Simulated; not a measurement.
# Cu2Bi4C8, PBE: a self-consistent calculation at fixed positions

Program: an electronic-structure code (development build), plane waves with its own PAW datasets. The cell is a known structure type with other elements put in, then strained and with its atoms displaced. It was generated, and needn't be a real material.

## Input

Lengths are in Å, energies in eV and positions fractional. Keys for the starting density, mixing and convergence are left out.

```yaml
crystal:
  lattice:
    - [0.038499, -0.006427, 5.763618]
    - [4.330373, -4.215775, 2.914594]
    - [4.293366, 4.217268, -2.858405]
  atoms:
    - { symbol: Cu, position: [0.213432, 0.999447, 0.996396] }
    - { symbol: Cu, position: [0.670591, 0.018071, 0.002381] }
    - { symbol: Bi, position: [0.353946, 0.839683, 0.518365] }
    - { symbol: Bi, position: [0.138133, 0.503204, 0.812047] }
    - { symbol: Bi, position: [0.660162, 0.157383, 0.499437] }
    - { symbol: Bi, position: [0.844244, 0.484421, 0.157268] }
    - { symbol: C, position: [0.86982, 0.901702, 0.306375] }
    - { symbol: C, position: [0.748997, 0.687343, 0.880375] }
    - { symbol: C, position: [0.406479, 0.145275, 0.694161] }
    - { symbol: C, position: [0.564669, 0.327398, 0.17341] }
    - { symbol: C, position: [0.220033, 0.129841, 0.292708] }
    - { symbol: C, position: [0.420694, 0.648211, 0.134061] }
    - { symbol: C, position: [0.03533, 0.901653, 0.704174] }
    - { symbol: C, position: [0.958237, 0.334275, 0.909104] }
kpoints:
  mp_grid: { grid: [4, 3, 3], shift: [0.0, 0.5, 0.0] }
magnetization:
  spin_polarized: false
scf:
  occupations: { method: fermi_dirac }
  lower_state_search: "off"
hamiltonian:
  pseudopotentials: { kind: paw }
  xc: pbe
basis:
  ecutwfc: 420
```

## Result

- Free energy: -64810.2988 eV per cell, -4629.3071 eV per atom (its zero depends on the PAW datasets)
- Energy extrapolated to zero smearing: -64810.1714 eV per cell
- Valence electrons: 130
- k-points at the start of the run: 19
- Spin: not polarised

Electrons near each atom are the smooth valence density's integral over a sphere (radii in Å: Cu 1.40, Bi 1.40, C 1.06). The spheres may overlap, only waves up to 11 Å⁻¹ are summed, and the values aren't ionic charges.

| Atom | Electrons |
|---|---|
| Cu 1 | 18.92 |
| Cu 2 | 18.94 |
| Bi 3 | 12.92 |
| Bi 4 | 13.00 |
| Bi 5 | 13.12 |
| Bi 6 | 13.31 |
| C 7 | 3.52 |
| C 8 | 3.59 |
| C 9 | 3.55 |
| C 10 | 3.50 |
| C 11 | 3.52 |
| C 12 | 3.53 |
| C 13 | 3.58 |
| C 14 | 3.78 |

Long-wave Fourier components of the smooth valence density, as its integral over the cell times exp(-iG·r), in electrons:

| h k l | d, Å | Re | Im |
|---|---|---|---|
| 0 0 1 | 6.028 | 27.1 | 1.22 |
| 0 1 0 | 6.026 | 27.2 | -4.09 |
| 1 1 0 | 4.821 | -6.29 | -3.11 |
| 1 0 -1 | 4.763 | -2.94 | -2.04 |
| 1 1 -1 | 4.762 | -2.99 | -0.37 |
| 1 0 0 | 4.752 | -2.89 | 0.17 |
| 0 1 1 | 4.312 | 1.63 | -1.26 |
| 0 1 -1 | 4.213 | 7.95 | -2.33 |
| 1 2 0 | 3.213 | 21.4 | 7.01 |
| 1 1 1 | 3.211 | -21.7 | -11.0 |
| 1 0 -2 | 3.179 | -24.1 | -5.33 |
| 1 -1 -1 | 3.176 | 13.2 | 2.55 |
| 1 2 -1 | 3.175 | -23.1 | -6.47 |
| 1 0 1 | 3.170 | 21.2 | 6.09 |

This state isn't known to be the ground state.
